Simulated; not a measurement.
# NdAg2, PBE: a self-consistent calculation at fixed positions

Program: an electronic-structure code (development build), plane waves with its own PAW datasets. The cell matches entry 1509678 of the Crystallography Open Database, at 1.018 times its volume per atom.

## Input

Lengths are in Å, energies in eV and positions fractional. Keys for the starting density, mixing and convergence are left out.

```yaml
crystal:
  lattice:
    - [4.817759, 0.0, 0.0]
    - [-2.408879, 4.172306, 0.0]
    - [0.0, 0.0, 7.102396]
  atoms:
    - { symbol: Nd, position: [0.0, 0.0, 0.0] }
    - { symbol: Ag, position: [0.3333, 0.6667, 0.5] }
    - { symbol: Ag, position: [0.6666, 0.3333, 0.5] }
kpoints:
  mp_grid: { grid: [4, 4, 3], shift: [0.0, 0.0, 0.0] }
magnetization:
  spin_polarized: false
scf:
  occupations: { method: fermi_dirac }
  lower_state_search: "off"
hamiltonian:
  pseudopotentials: { kind: paw }
  xc: pbe
basis:
  ecutwfc: 420
```

## Result

- Free energy: -22507.7311 eV per cell, -7502.5770 eV per atom (its zero depends on the PAW datasets)
- Energy extrapolated to zero smearing: -22507.2955 eV per cell
- Valence electrons: 52
- k-points at the start of the run: 14
- Spin: not polarised

Electrons near each atom are the smooth valence density's integral over a sphere (radii in Å: Nd 1.40, Ag 1.40). The spheres may overlap, only waves up to 11 Å⁻¹ are summed, and the values aren't ionic charges.

| Atom | Electrons |
|---|---|
| Nd 1 | 11.36 |
| Ag 2 | 17.92 |
| Ag 3 | 17.92 |

Long-wave Fourier components of the smooth valence density, as its integral over the cell times exp(-iG·r), in electrons:

| h k l | d, Å | Re | Im |
|---|---|---|---|
| 0 0 1 | 7.102 | -23.4 | 0.00 |
| 0 1 0 | 4.172 | -6.36 | 0.00 |
| 1 0 0 | 4.172 | -6.37 | 0.00 |
| 1 -1 0 | 4.172 | -6.37 | 0.00 |
| 0 1 1 | 3.598 | 22.0 | 0.00 |
| 0 1 -1 | 3.598 | 22.0 | 0.00 |
| 1 0 1 | 3.598 | 22.1 | 0.00 |
| 1 0 -1 | 3.598 | 22.1 | 0.00 |
| 1 -1 1 | 3.598 | 22.1 | 0.00 |
| 1 -1 -1 | 3.598 | 22.1 | 0.00 |
| 0 0 2 | 3.551 | 36.1 | 0.00 |
| 0 1 2 | 2.704 | -5.69 | 0.00 |
| 0 1 -2 | 2.704 | -5.69 | 0.00 |
| 1 0 2 | 2.704 | -5.70 | 0.00 |

This state isn't known to be the ground state.
